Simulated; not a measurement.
# Cs2Re6Se4, a composed functional: a self-consistent calculation at fixed positions

Program: an electronic-structure code (development build), plane waves with its own PAW datasets. The cell is a known structure type with other elements put in, at an estimated volume. It was generated, and needn't be a real material.

## Input

Lengths are in Å, energies in eV and positions fractional. Keys for the starting density, mixing and convergence are left out.

```yaml
crystal:
  lattice:
    - [0.0, 4.251999, 0.0]
    - [8.014746, -2.126, 0.0]
    - [3.348557, 0.0, -8.040434]
  atoms:
    - { symbol: Cs, position: [0.1369, 0.2738, 0.9542] }
    - { symbol: Cs, position: [0.8631, 0.7262, 0.0458] }
    - { symbol: Re, position: [0.5903, 0.1806, 0.3615] }
    - { symbol: Re, position: [0.4097, 0.8194, 0.6385] }
    - { symbol: Se, position: [0.522, 0.044, 0.7704] }
    - { symbol: Se, position: [0.478, 0.956, 0.2296] }
    - { symbol: Re, position: [0.0566, 0.1132, 0.6005] }
    - { symbol: Re, position: [0.9434, 0.8868, 0.3995] }
    - { symbol: Se, position: [0.1945, 0.389, 0.3152] }
    - { symbol: Se, position: [0.8055, 0.611, 0.6848] }
    - { symbol: Re, position: [0.6891, 0.3782, 0.5585] }
    - { symbol: Re, position: [0.3109, 0.6218, 0.4415] }
kpoints:
  mp_grid: { grid: [5, 3, 3], shift: [0.0, 0.0, 0.5] }
magnetization:
  spin_polarized: false
scf:
  occupations: { method: fermi_dirac }
  lower_state_search: "off"
hamiltonian:
  pseudopotentials: { kind: paw }
  xc:
    exchange: { pbe: { weight: 1.0, kappa: 1.096, mu: 0.2485 } }
    correlation: { pbe: { weight: 1.0, beta: 0.0389 } }
basis:
  ecutwfc: 420
```

## Result

- Free energy: -99060.9060 eV per cell, -8255.0755 eV per atom (its zero depends on the PAW datasets)
- Energy extrapolated to zero smearing: -99060.7319 eV per cell
- Valence electrons: 172
- k-points at the start of the run: 23
- Spin: not polarised

Electrons near each atom are the smooth valence density's integral over a sphere (radii in Å: Cs 1.40, Re 1.40, Se 1.40). The spheres may overlap, only waves up to 11 Å⁻¹ are summed, and the values aren't ionic charges.

| Atom | Electrons |
|---|---|
| Cs 1 | 6.74 |
| Cs 2 | 6.74 |
| Re 3 | 13.62 |
| Re 4 | 13.62 |
| Se 5 | 15.39 |
| Se 6 | 15.39 |
| Re 7 | 13.62 |
| Re 8 | 13.62 |
| Se 9 | 15.26 |
| Se 10 | 15.26 |
| Re 11 | 13.60 |
| Re 12 | 13.60 |

Long-wave Fourier components of the smooth valence density, as its integral over the cell times exp(-iG·r), in electrons:

| h k l | d, Å | Re | Im |
|---|---|---|---|
| 0 0 1 | 8.040 | -59.0 | 0.00 |
| 0 1 0 | 7.399 | 16.0 | 0.00 |
| 0 1 1 | 6.932 | -1.93 | 0.00 |
| 0 1 -1 | 4.629 | 11.9 | 0.00 |
| 0 1 2 | 4.292 | -4.86 | 0.00 |
| 1 -1 0 | 4.087 | -16.3 | 0.00 |
| 1 0 0 | 4.087 | -16.3 | 0.00 |
| 0 0 2 | 4.020 | -15.5 | 0.00 |
| 0 2 1 | 3.994 | 25.2 | 0.00 |
| 1 -1 -1 | 3.810 | -15.2 | 0.00 |
| 1 0 1 | 3.810 | -15.2 | 0.00 |
| 0 2 0 | 3.699 | 7.91 | 0.00 |
| 1 0 -1 | 3.496 | 17.8 | 0.00 |
| 1 -1 1 | 3.496 | 17.7 | 0.00 |

This state isn't known to be the ground state.
